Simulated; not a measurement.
# Rh2Si6, PBEsol: a self-consistent calculation at fixed positions

Program: an electronic-structure code (development build), plane waves with its own PAW datasets. The cell is a known structure type with other elements put in, at an estimated volume. It was generated, and needn't be a real material.

## Input

Lengths are in Å, energies in eV and positions fractional. Keys for the starting density, mixing and convergence are left out.

```yaml
crystal:
  lattice:
    - [3.112362, 0.0, 0.0]
    - [1.556181, -4.441677, 0.0]
    - [0.0, 0.0, -8.196747]
  atoms:
    - { symbol: Rh, position: [0.2357, 0.5286, 0.636] }
    - { symbol: Rh, position: [0.7643, 0.4714, 0.136] }
    - { symbol: Si, position: [0.636, 0.728, 0.419] }
    - { symbol: Si, position: [0.364, 0.272, 0.919] }
    - { symbol: Si, position: [0.9507, 0.0986, 0.642] }
    - { symbol: Si, position: [0.0493, 0.9014, 0.142] }
    - { symbol: Si, position: [0.6329, 0.7342, 0.841] }
    - { symbol: Si, position: [0.3671, 0.2658, 0.341] }
kpoints:
  mp_grid: { grid: [6, 4, 3], shift: [0.0, 0.0, 0.0] }
magnetization:
  spin_polarized: false
scf:
  occupations: { method: fermi_dirac }
  lower_state_search: "off"
hamiltonian:
  pseudopotentials: { kind: paw }
  xc: pbesol
basis:
  ecutwfc: 420
```

## Result

- Free energy: -16407.4832 eV per cell, -2050.9354 eV per atom (its zero depends on the PAW datasets)
- Energy extrapolated to zero smearing: -16407.3951 eV per cell
- Valence electrons: 58
- k-points at the start of the run: 28
- Spin: not polarised

Electrons near each atom are the smooth valence density's integral over a sphere (radii in Å: Rh 1.40, Si 1.40). The spheres may overlap, only waves up to 11 Å⁻¹ are summed, and the values aren't ionic charges.

| Atom | Electrons |
|---|---|
| Rh 1 | 16.74 |
| Rh 2 | 16.74 |
| Si 3 | 3.51 |
| Si 4 | 3.51 |
| Si 5 | 3.44 |
| Si 6 | 3.44 |
| Si 7 | 3.54 |
| Si 8 | 3.54 |

Long-wave Fourier components of the smooth valence density, as its integral over the cell times exp(-iG·r), in electrons:

| h k l | d, Å | Re | Im |
|---|---|---|---|
| 0 1 0 | 4.442 | -24.2 | 0.00 |
| 0 0 2 | 4.098 | -4.05 | -22.8 |
| 0 1 1 | 3.905 | -3.05 | -2.85 |
| 0 1 -1 | 3.905 | 3.05 | -2.85 |
| 0 1 2 | 3.012 | 2.50 | 18.9 |
| 0 1 -2 | 3.012 | 2.50 | -18.9 |
| 1 0 0 | 2.937 | 1.15 | 0.00 |
| 1 1 0 | 2.937 | 1.14 | 0.00 |
| 1 0 1 | 2.765 | 14.2 | 12.3 |
| 1 0 -1 | 2.765 | -14.2 | 12.3 |
| 1 1 1 | 2.765 | -14.2 | -12.3 |
| 1 1 -1 | 2.765 | 14.2 | -12.3 |
| 1 0 2 | 2.388 | -0.43 | -3.16 |
| 1 0 -2 | 2.388 | -0.43 | 3.16 |

This state isn't known to be the ground state.
